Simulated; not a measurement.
# CuHg2Ti, PBE: a self-consistent calculation at fixed positions

Program: an electronic-structure code (development build), plane waves with its own PAW datasets. The cell is strained, with displaced atoms. It was generated, and needn't be a real material.

## Input

Lengths are in Å, energies in eV and positions fractional. Keys for the starting density, mixing and convergence are left out.

```yaml
crystal:
  lattice:
    - [0.078516, 3.073597, 2.891856]
    - [3.12288, 0.048296, 2.922076]
    - [3.177491, 3.158428, -0.006315]
  atoms:
    - { symbol: Cu, position: [0.466577, 0.496291, 0.530838] }
    - { symbol: Hg, position: [0.740184, 0.766135, 0.705644] }
    - { symbol: Hg, position: [0.997784, 0.022917, 0.986834] }
    - { symbol: Ti, position: [0.27462, 0.255736, 0.24493] }
kpoints:
  mp_grid: { grid: [5, 5, 5], shift: [0.5, 0.0, 0.5] }
magnetization:
  spin_polarized: false
scf:
  occupations: { method: fermi_dirac }
  lower_state_search: "off"
hamiltonian:
  pseudopotentials: { kind: paw }
  xc: pbe
basis:
  ecutwfc: 420
```

## Result

- Free energy: -36748.8204 eV per cell, -9187.2051 eV per atom (its zero depends on the PAW datasets)
- Energy extrapolated to zero smearing: -36748.7864 eV per cell
- Valence electrons: 71
- k-points at the start of the run: 63
- Spin: not polarised

Electrons near each atom are the smooth valence density's integral over a sphere (radii in Å: Cu 1.40, Hg 1.40, Ti 1.40). The spheres may overlap, only waves up to 11 Å⁻¹ are summed, and the values aren't ionic charges.

| Atom | Electrons |
|---|---|
| Cu 1 | 19.02 |
| Hg 2 | 19.22 |
| Hg 3 | 19.27 |
| Ti 4 | 11.28 |

Long-wave Fourier components of the smooth valence density, as its integral over the cell times exp(-iG·r), in electrons:

| h k l | d, Å | Re | Im |
|---|---|---|---|
| 0 0 1 | 3.555 | -4.87 | 9.47 |
| 1 1 1 | 3.545 | 3.16 | -6.81 |
| 0 1 0 | 3.478 | -0.59 | 3.34 |
| 1 0 0 | 3.430 | -3.41 | 2.77 |
| 0 1 1 | 3.109 | 7.23 | -5.54 |
| 1 0 1 | 3.090 | 8.00 | -1.84 |
| 1 1 0 | 2.910 | 6.92 | 3.62 |
| 1 1 2 | 2.240 | 34.7 | 2.23 |
| 1 -1 0 | 2.146 | 33.9 | 4.34 |
| 1 2 1 | 2.133 | 33.8 | -0.71 |
| 0 1 -1 | 2.131 | 33.0 | -2.84 |
| 1 0 -1 | 2.116 | 32.5 | 1.33 |
| 2 1 1 | 2.105 | 32.6 | 3.53 |
| 1 2 2 | 1.886 | -7.33 | 2.61 |

This state isn't known to be the ground state.
